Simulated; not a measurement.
# ReBr6K2, PBE: a self-consistent calculation at fixed positions

Program: an electronic-structure code (development build), plane waves with its own PAW datasets. The cell is a slab in vacuum. It was generated, and needn't be a real material.

## Input

Lengths are in Å, energies in eV and positions fractional. Keys for the starting density, mixing and convergence are left out.

```yaml
crystal:
  lattice:
    - [7.282894, 0.0, 0.0]
    - [-3.384728, 6.142794, 0.0]
    - [0.0, 0.0, 19.02012732]
  atoms:
    - { symbol: Re, position: [0.83755, 0.167326, 0.50276242] }
    - { symbol: Br, position: [0.156402, 0.3234, 0.42162153] }
    - { symbol: Br, position: [0.9937, 0.492309, 0.57943424] }
    - { symbol: Br, position: [0.522834, 0.022667, 0.57851233] }
    - { symbol: Br, position: [0.678768, 0.84955, 0.42738202] }
    - { symbol: Br, position: [0.997668, 0.010014, 0.58000454] }
    - { symbol: Br, position: [0.674824, 0.326131, 0.42404789] }
    - { symbol: K, position: [0.498542, 0.503135, 0.58089911] }
    - { symbol: K, position: [0.169355, 0.834496, 0.4191009] }
kpoints:
  mp_grid: { grid: [3, 3, 1], shift: [0.0, 0.5, 0.0] }
magnetization:
  spin_polarized: false
scf:
  occupations: { method: fermi_dirac }
hamiltonian:
  pseudopotentials: { kind: paw }
  xc: pbe
basis:
  ecutwfc: 420
efield:
  axis: 3
  dipole_correction: true
```

## Result

- Free energy: -30650.4615 eV per cell, -3405.6068 eV per atom (its zero depends on the PAW datasets)
- Energy extrapolated to zero smearing: -30650.2952 eV per cell
- Valence electrons: 75
- k-points at the start of the run: 5
- Spin: not polarised

Electrons near each atom are the smooth valence density's integral over a sphere (radii in Å: Re 1.40, Br 1.40, K 1.40). The spheres may overlap, only waves up to 11 Å⁻¹ are summed, and the values aren't ionic charges.

| Atom | Electrons |
|---|---|
| Re 1 | 13.64 |
| Br 2 | 6.11 |
| Br 3 | 6.14 |
| Br 4 | 6.14 |
| Br 5 | 6.17 |
| Br 6 | 6.15 |
| Br 7 | 6.13 |
| K 8 | 7.78 |
| K 9 | 7.78 |

Long-wave Fourier components of the smooth valence density, as the integral over the cell of the density times exp(-iG·r), in electrons:

| h k l | d, Å | Re | Im |
|---|---|---|---|
| 0 0 1 | 19.020 | -66.5 | 0.68 |
| 0 0 2 | 9.510 | 44.4 | -0.98 |
| 1 0 0 | 6.379 | 6.81 | 11.1 |
| 0 0 3 | 6.340 | -17.4 | 0.80 |
| 1 -1 0 | 6.149 | -5.97 | 10.8 |
| 0 1 0 | 6.143 | 6.46 | -11.6 |
| 1 0 1 | 6.048 | -8.00 | -12.5 |
| 1 0 -1 | 6.048 | -5.11 | -9.37 |
| 1 -1 1 | 5.851 | 4.68 | -9.17 |
| 1 -1 -1 | 5.851 | 7.02 | -12.2 |
| 0 1 1 | 5.846 | -5.20 | 9.61 |
| 0 1 -1 | 5.846 | -7.48 | 12.8 |
| 1 0 2 | 5.297 | 8.38 | 13.4 |
| 1 0 -2 | 5.297 | 3.50 | 7.87 |

This state isn't known to be the ground state.
